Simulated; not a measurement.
# NiS2Cl2, HSE06: a self-consistent calculation at fixed positions

Program: an electronic-structure code (development build), plane waves with its own PAW datasets. The cell is a known structure type with other elements put in, at an estimated volume. It was generated, and needn't be a real material.

## Input

Lengths are in Å, energies in eV and positions fractional. Keys for the starting density, mixing and convergence are left out.

```yaml
crystal:
  lattice:
    - [-4.08250932, 0.0, 0.0]
    - [0.0, -4.27336297, 4.21626061]
    - [0.0, 4.27336297, 4.21626061]
  atoms:
    - { symbol: Ni, position: [0.0, 0.0, 0.0], spin: 2.0 }
    - { symbol: S, position: [0.0, 0.75, 0.25] }
    - { symbol: S, position: [0.0, 0.25, 0.75] }
    - { symbol: Cl, position: [0.5, 0.226, 0.226] }
    - { symbol: Cl, position: [0.5, 0.774, 0.774] }
kpoints:
  mp_grid: { grid: [5, 3, 3], shift: [0, 0, 0] }
magnetization:
  spin_polarized: true
scf:
  occupations: { method: fermi_dirac, width: 0.0184 }
hamiltonian:
  pseudopotentials: { kind: paw }
  xc: hse06
basis:
  ecutwfc: 420
```

## Result

- Free energy: -9800.9869 eV per cell, -1960.1974 eV per atom (its zero depends on the PAW datasets)
- Energy extrapolated to zero smearing: -9800.9869 eV per cell
- Valence electrons: 44
- k-points at the start of the run: 12
- Spin: collinear
- Total spin moment of the cell: about 6.0 μB

Electrons near each atom are the smooth valence density's integral over a sphere (radii in Å: Ni 1.38, S 1.32, Cl 1.28). The spheres may overlap, only waves up to 11 Å⁻¹ are summed, and the values aren't ionic charges. The spin moments are the program's own, from other spheres that don't overlap.

| Atom | Electrons | Spin moment, μB |
|---|---|---|
| Ni 1 | 17.39 | 1.69 |
| S 2 | 4.90 | 0.95 |
| S 3 | 4.90 | 0.95 |
| Cl 4 | 6.09 | 0.34 |
| Cl 5 | 6.09 | 0.34 |

Long-wave Fourier components of the smooth valence density, as its integral over the cell times exp(-iG·r), in electrons:

| h k l | d, Å | Re | Im |
|---|---|---|---|
| 0 0 1 | 6.003 | 18.2 | 0.00 |
| 0 1 0 | 6.003 | 18.2 | 0.00 |
| 0 1 -1 | 4.273 | 17.8 | 0.00 |
| 0 1 1 | 4.216 | 13.3 | 0.00 |
| 1 0 0 | 4.082 | 12.7 | 0.00 |
| 1 0 1 | 3.376 | 12.9 | 0.00 |
| 1 0 -1 | 3.376 | 12.9 | 0.00 |
| 1 1 0 | 3.376 | 12.9 | 0.00 |
| 1 -1 0 | 3.376 | 12.9 | 0.00 |
| 0 0 2 | 3.001 | 1.91 | 0.00 |
| 0 2 0 | 3.001 | 1.91 | 0.00 |
| 1 1 -1 | 2.952 | 1.75 | 0.00 |
| 1 -1 1 | 2.952 | 1.75 | 0.00 |
| 1 1 1 | 2.933 | 24.8 | 0.00 |

This state isn't known to be the ground state.
